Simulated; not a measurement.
# La2O6Mn2, PBE +U: a self-consistent calculation at fixed positions

Program: an electronic-structure code (development build), plane waves with its own PAW datasets. The cell matches entry 1531526 of the Crystallography Open Database, at 1.033 times its volume per atom.

## Input

Lengths are in Å, energies in eV and positions fractional. Keys for the starting density, mixing and convergence are left out.

```yaml
crystal:
  lattice:
    - [2.78048804, 1.60531129, 4.47374097]
    - [-2.78048804, 1.60531129, 4.47374097]
    - [0.0, -3.2106327, 4.47374097]
  atoms:
    - { symbol: La, position: [0.75, 0.75, 0.75] }
    - { symbol: La, position: [0.25, 0.25, 0.25] }
    - { symbol: O, position: [0.8067, 0.6933, 0.25] }
    - { symbol: O, position: [0.25, 0.8067, 0.6933] }
    - { symbol: O, position: [0.6933, 0.25, 0.8067] }
    - { symbol: O, position: [0.1933, 0.3067, 0.75] }
    - { symbol: O, position: [0.75, 0.1933, 0.3067] }
    - { symbol: O, position: [0.3067, 0.75, 0.1933] }
    - { symbol: Mn, position: [0.0, 0.0, 0.0] }
    - { symbol: Mn, position: [0.5, 0.5, 0.5] }
kpoints:
  mp_grid: { grid: [4, 4, 4], shift: [0.5, 0.5, 0.5] }
magnetization:
  spin_polarized: true
scf:
  occupations: { method: fermi_dirac, width: 0.0359 }
hamiltonian:
  pseudopotentials: { kind: paw }
  xc: pbe
  hubbard:
    projectors: all-electron-ortho-atomic
    sites: [{ species: Mn, l: d, u_eff: 5.23 }]
basis:
  ecutwfc: 420
```

## Result

- Free energy: -23708.9384 eV per cell, -2370.8938 eV per atom (its zero depends on the PAW datasets)
- Energy extrapolated to zero smearing: -23708.9346 eV per cell
- Valence electrons: 88
- k-points at the start of the run: 32 (the crystal's symmetry wasn't imposed)
- Spin: collinear
- Total spin moment of the cell: about 8.0 μB

Electrons near each atom are the smooth valence density's integral over a sphere (radii in Å: La 1.40, O 0.95, Mn 1.40). The spheres may overlap, only waves up to 11 Å⁻¹ are summed, and the values aren't ionic charges. The spin moments are the program's own, from other spheres that don't overlap.

| Atom | Electrons | Spin moment, μB |
|---|---|---|
| La 1 | 8.17 | 0.01 |
| La 2 | 8.17 | 0.01 |
| O 3 | 5.72 | -0.05 |
| O 4 | 5.72 | -0.05 |
| O 5 | 5.72 | -0.05 |
| O 6 | 5.72 | -0.05 |
| O 7 | 5.72 | -0.05 |
| O 8 | 5.72 | -0.05 |
| Mn 9 | 15.17 | 3.57 |
| Mn 10 | 15.17 | 3.57 |

Long-wave Fourier components of the smooth valence density, as its integral over the cell times exp(-iG·r), in electrons:

| h k l | d, Å | Re | Im |
|---|---|---|---|
| 1 0 1 | 3.913 | 20.8 | 0.00 |
| 0 1 1 | 3.913 | 20.8 | 0.00 |
| 1 1 0 | 3.913 | 20.8 | 0.00 |
| 1 -1 0 | 2.780 | 16.9 | 0.00 |
| 0 1 -1 | 2.780 | 16.9 | 0.00 |
| 1 0 -1 | 2.780 | 16.9 | 0.00 |
| 1 1 2 | 2.753 | 18.9 | 0.00 |
| 1 2 1 | 2.753 | 18.9 | 0.00 |
| 2 1 1 | 2.753 | 18.9 | 0.00 |
| 1 0 2 | 2.361 | -10.1 | 0.00 |
| 0 1 2 | 2.361 | 10.1 | 0.00 |
| 0 2 1 | 2.361 | -10.1 | 0.00 |
| 2 0 1 | 2.361 | 10.1 | 0.00 |
| 1 2 0 | 2.361 | 10.1 | 0.00 |

This state isn't known to be the ground state.
